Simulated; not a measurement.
# Pb2O7N2F2, PBE: a self-consistent calculation at fixed positions

Program: an electronic-structure code (development build), plane waves with its own PAW datasets. The cell is strained, with displaced atoms. It was generated, and needn't be a real material.

## Input

Lengths are in Å, energies in eV and positions fractional. Keys for the starting density, mixing and convergence are left out.

```yaml
crystal:
  lattice:
    - [-5.068543, 0.123772, 0.018794]
    - [-0.01784, -0.074268, 4.888714]
    - [-0.18914, 7.186709, 2.330436]
  atoms:
    - { symbol: Pb, position: [0.997694, 0.111106, 0.760259] }
    - { symbol: Pb, position: [0.000834, 0.883539, 0.239068] }
    - { symbol: O, position: [0.500291, 0.286864, 0.768232] }
    - { symbol: O, position: [0.496537, 0.058148, 0.234292] }
    - { symbol: O, position: [0.298043, 0.680605, 0.623894] }
    - { symbol: O, position: [0.710293, 0.310548, 0.375556] }
    - { symbol: O, position: [0.704636, 0.675912, 0.627212] }
    - { symbol: O, position: [0.289713, 0.296882, 0.381603] }
    - { symbol: "N", position: [0.496458, 0.557104, 0.680626] }
    - { symbol: "N", position: [0.487258, 0.217641, 0.323862] }
    - { symbol: F, position: [0.746305, 0.770612, 0.001523] }
    - { symbol: F, position: [0.249254, 0.766137, 0.001298] }
    - { symbol: O, position: [0.003064, 0.281666, 0.001238] }
kpoints:
  mp_grid: { grid: [4, 4, 3], shift: [0.5, 0.5, 0.5] }
magnetization:
  spin_polarized: false
scf:
  occupations: { method: fermi_dirac }
  lower_state_search: "off"
hamiltonian:
  pseudopotentials: { kind: paw }
  xc: pbe
basis:
  ecutwfc: 420
```

## Result

- Free energy: -30154.2235 eV per cell, -2319.5557 eV per atom (its zero depends on the PAW datasets)
- Energy extrapolated to zero smearing: -30154.0267 eV per cell
- Valence electrons: 94
- k-points at the start of the run: 24
- Spin: not polarised

Electrons near each atom are the smooth valence density's integral over a sphere (radii in Å: Pb 1.40, O 0.95, N 1.02, F 0.96). The spheres may overlap, only waves up to 11 Å⁻¹ are summed, and the values aren't ionic charges.

| Atom | Electrons |
|---|---|
| Pb 1 | 11.79 |
| Pb 2 | 11.81 |
| O 3 | 5.86 |
| O 4 | 6.15 |
| O 5 | 6.08 |
| O 6 | 5.78 |
| O 7 | 6.08 |
| O 8 | 6.12 |
| N 9 | 7.01 |
| N 10 | 7.09 |
| F 11 | 6.59 |
| F 12 | 6.59 |
| O 13 | 5.40 |

Long-wave Fourier components of the smooth valence density, as its integral over the cell times exp(-iG·r), in electrons:

| h k l | d, Å | Re | Im |
|---|---|---|---|
| 0 0 1 | 7.215 | 2.04 | 0.10 |
| 1 0 0 | 5.064 | 2.19 | -0.44 |
| 0 1 0 | 4.673 | 8.66 | -2.20 |
| 0 1 1 | 4.585 | 7.11 | -2.30 |
| 1 0 1 | 4.245 | 11.9 | -0.24 |
| 1 0 -1 | 4.051 | 12.5 | 0.68 |
| 0 0 2 | 3.607 | -13.6 | -0.11 |
| 0 1 -1 | 3.483 | 9.77 | 17.1 |
| 1 -1 0 | 3.448 | 13.0 | -3.86 |
| 1 1 1 | 3.440 | 11.9 | 5.16 |
| 1 1 0 | 3.421 | 12.3 | 3.15 |
| 0 1 2 | 3.376 | 9.10 | 16.1 |
| 1 -1 -1 | 3.359 | 12.4 | -3.67 |
| 1 0 2 | 3.009 | 1.65 | -0.36 |

This state isn't known to be the ground state.
